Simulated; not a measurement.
# Ge2Mn5FeC2, a composed functional: a self-consistent calculation at fixed positions

Program: an electronic-structure code (development build), plane waves with its own PAW datasets. The cell is a crystal's, with a point defect. It was generated, and needn't be a real material.

## Input

Lengths are in Å, energies in eV and positions fractional. Keys for the starting density, mixing and convergence are left out.

```yaml
crystal:
  lattice:
    - [0.00615, 5.219759, 0.028318]
    - [5.204425, 0.00615, -0.026487]
    - [2.625148, 2.591721, -3.910731]
  atoms:
    - { symbol: Ge, position: [0.682134, 0.21468, 0.541228] }
    - { symbol: Ge, position: [0.233355, 0.793308, 0.500326] }
    - { symbol: Mn, position: [0.718871, 0.180248, 0.003356] }
    - { symbol: Fe, position: [0.165841, 0.2841, 0.034938] }
    - { symbol: Mn, position: [0.268467, 0.77837, 0.030488] }
    - { symbol: Mn, position: [0.834243, 0.715957, 0.947924] }
    - { symbol: C, position: [0.058804, 0.006585, 0.937243] }
    - { symbol: C, position: [0.519889, 0.478299, 0.039882] }
    - { symbol: Mn, position: [0.257758, 0.281902, 0.479019] }
    - { symbol: Mn, position: [0.79736, 0.793712, 0.475074] }
kpoints:
  mp_grid: { grid: [4, 4, 5], shift: [0.5, 0.0, 0.5] }
magnetization:
  spin_polarized: false
scf:
  occupations: { method: methfessel_paxton, width: 0.0703 }
  lower_state_search: "off"
hamiltonian:
  pseudopotentials: { kind: paw }
  xc: { exchange: r2scan, correlation: pbe }
basis:
  ecutwfc: 500
```

## Result

- Free energy: -33104.9937 eV per cell, -3310.4994 eV per atom (its zero depends on the PAW datasets)
- Energy extrapolated to zero smearing: -33104.9933 eV per cell
- Valence electrons: 127
- k-points at the start of the run: 40
- Spin: not polarised

Electrons near each atom are the smooth valence density's integral over a sphere (radii in Å: Ge 1.40, Mn 1.40, Fe 1.40, C 1.06). The spheres may overlap, only waves up to 11 Å⁻¹ are summed, and the values aren't ionic charges.

| Atom | Electrons |
|---|---|
| Ge 1 | 13.35 |
| Ge 2 | 13.61 |
| Mn 3 | 15.37 |
| Fe 4 | 16.33 |
| Mn 5 | 15.78 |
| Mn 6 | 15.88 |
| C 7 | 4.66 |
| C 8 | 4.43 |
| Mn 9 | 15.81 |
| Mn 10 | 15.03 |

Long-wave Fourier components of the smooth valence density, as its integral over the cell times exp(-iG·r), in electrons:

| h k l | d, Å | Re | Im |
|---|---|---|---|
| 1 0 0 | 4.364 | 8.63 | -3.30 |
| 0 1 1 | 4.353 | -6.04 | 0.56 |
| 1 0 1 | 4.320 | -1.18 | 1.17 |
| 0 1 0 | 4.313 | 8.53 | -0.93 |
| 0 0 1 | 3.911 | 7.88 | -1.75 |
| 1 1 1 | 3.690 | 2.75 | -9.22 |
| 1 -1 0 | 3.681 | 2.96 | -3.51 |
| 1 -1 -1 | 2.701 | -7.32 | 7.53 |
| 1 1 0 | 2.685 | 0.30 | 13.5 |
| 1 1 2 | 2.683 | -1.59 | -0.85 |
| 1 -1 1 | 2.661 | 1.67 | 3.12 |
| 2 0 1 | 2.610 | 6.16 | 0.35 |
| 0 2 1 | 2.602 | 8.52 | -10.9 |
| 1 0 -1 | 2.343 | 13.6 | -0.46 |

This state isn't known to be the ground state.
